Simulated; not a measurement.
# Al15P16, r2SCAN: a self-consistent calculation at fixed positions

Program: an electronic-structure code (development build), plane waves with its own PAW datasets. The cell is a crystal's, with a point defect. It was generated, and needn't be a real material.

## Input

Lengths are in Å, energies in eV and positions fractional. Keys for the starting density, mixing and convergence are left out.

```yaml
crystal:
  lattice:
    - [-5.47591099, 5.47591099, 5.47591099]
    - [5.47591099, -5.47591099, 5.47591099]
    - [5.47591099, 5.47591099, -5.47591099]
  atoms:
    - { symbol: Al, position: [0.0, 0.25, 0.75] }
    - { symbol: Al, position: [0.0, 0.5, 0.5] }
    - { symbol: Al, position: [0.0, 0.75, 0.25] }
    - { symbol: Al, position: [0.25, 0.0, 0.75] }
    - { symbol: Al, position: [0.25, 0.25, 0.5] }
    - { symbol: Al, position: [0.25, 0.5, 0.25] }
    - { symbol: Al, position: [0.25, 0.75, 0.0] }
    - { symbol: Al, position: [0.5, 0.0, 0.5] }
    - { symbol: Al, position: [0.5, 0.25, 0.25] }
    - { symbol: Al, position: [0.5, 0.5, 0.0] }
    - { symbol: Al, position: [0.5, 0.75, 0.75] }
    - { symbol: Al, position: [0.75, 0.0, 0.25] }
    - { symbol: Al, position: [0.75, 0.25, 0.0] }
    - { symbol: Al, position: [0.75, 0.5, 0.75] }
    - { symbol: Al, position: [0.75, 0.75, 0.5] }
    - { symbol: P, position: [0.25, 0.25, 0.25], spin: 0.25 }
    - { symbol: P, position: [0.25, 0.5, 0.0] }
    - { symbol: P, position: [0.25, 0.75, 0.75] }
    - { symbol: P, position: [0.25, 0.0, 0.5] }
    - { symbol: P, position: [0.5, 0.25, 0.0] }
    - { symbol: P, position: [0.5, 0.5, 0.75] }
    - { symbol: P, position: [0.5, 0.75, 0.5] }
    - { symbol: P, position: [0.5, 0.0, 0.25] }
    - { symbol: P, position: [0.75, 0.25, 0.75] }
    - { symbol: P, position: [0.75, 0.5, 0.5] }
    - { symbol: P, position: [0.75, 0.75, 0.25] }
    - { symbol: P, position: [0.75, 0.0, 0.0], spin: 0.25 }
    - { symbol: P, position: [0.0, 0.25, 0.5] }
    - { symbol: P, position: [0.0, 0.5, 0.25] }
    - { symbol: P, position: [0.0, 0.75, 0.0], spin: 0.25 }
    - { symbol: P, position: [0.0, 0.0, 0.75], spin: 0.25 }
kpoints:
  mp_grid: { grid: [3, 3, 3], shift: [0.0, 0.0, 0.0] }
magnetization:
  spin_polarized: true
scf:
  occupations: { method: fermi_dirac, width: 0.0344 }
hamiltonian:
  pseudopotentials: { kind: paw }
  xc: r2scan
basis:
  ecutwfc: 500
total_charge: -2
```

## Result

- Free energy: -20260.9866 eV per cell, -653.5802 eV per atom (its zero depends on the PAW datasets)
- Energy extrapolated to zero smearing: -20260.9695 eV per cell
- Valence electrons: 127
- k-points at the start of the run: 4
- Spin: collinear
- Total spin moment of the cell: about 1.0 μB

Electrons near each atom are the smooth valence density's integral over a sphere (radii in Å: Al 1.40, P 1.39). The spheres may overlap, only waves up to 11 Å⁻¹ are summed, and the values aren't ionic charges. The spin moments are the program's own, from other spheres that don't overlap.

| Atom | Electrons | Spin moment, μB |
|---|---|---|
| Al 1 | 2.32 | 0.00 |
| Al 2 | 2.33 | 0.00 |
| Al 3 | 2.32 | 0.00 |
| Al 4 | 2.32 | 0.00 |
| Al 5 | 2.32 | 0.00 |
| Al 6 | 2.32 | 0.00 |
| Al 7 | 2.32 | 0.00 |
| Al 8 | 2.33 | 0.00 |
| Al 9 | 2.32 | 0.00 |
| Al 10 | 2.33 | 0.00 |
| Al 11 | 2.32 | 0.00 |
| Al 12 | 2.32 | 0.00 |
| Al 13 | 2.32 | 0.00 |
| Al 14 | 2.32 | 0.00 |
| Al 15 | 2.32 | 0.00 |
| P 16 | 4.61 | 0.10 |
| P 17 | 4.82 | 0.01 |
| P 18 | 4.82 | 0.01 |
| P 19 | 4.82 | 0.01 |
| P 20 | 4.82 | 0.01 |
| P 21 | 4.82 | 0.01 |
| P 22 | 4.82 | 0.01 |
| P 23 | 4.82 | 0.01 |
| P 24 | 4.82 | 0.01 |
| P 25 | 4.82 | 0.01 |
| P 26 | 4.82 | 0.01 |
| P 27 | 4.61 | 0.10 |
| P 28 | 4.82 | 0.01 |
| P 29 | 4.82 | 0.01 |
| P 30 | 4.61 | 0.10 |
| P 31 | 4.61 | 0.10 |

Long-wave Fourier components of the smooth valence density, as its integral over the cell times exp(-iG·r), in electrons:

| h k l | d, Å | Re | Im |
|---|---|---|---|
| 0 0 1 | 7.744 | -2.12 | 0.00 |
| 0 1 0 | 7.744 | -2.12 | 0.00 |
| 0 1 -1 | 7.744 | -2.12 | 0.00 |
| 1 0 0 | 7.744 | -2.12 | 0.00 |
| 1 0 -1 | 7.744 | -2.12 | 0.00 |
| 1 -1 0 | 7.744 | -2.12 | 0.00 |
| 1 1 -1 | 5.476 | -1.76 | 0.00 |
| 1 -1 1 | 5.476 | -1.76 | 0.00 |
| 1 -1 -1 | 5.476 | -1.76 | 0.00 |
| 0 1 1 | 4.471 | -1.29 | 0.15 |
| 0 1 -2 | 4.471 | -1.29 | 0.15 |
| 0 2 -1 | 4.471 | -1.29 | -0.15 |
| 1 0 1 | 4.471 | -1.29 | 0.15 |
| 1 0 -2 | 4.471 | -1.29 | 0.15 |

This state isn't known to be the ground state.
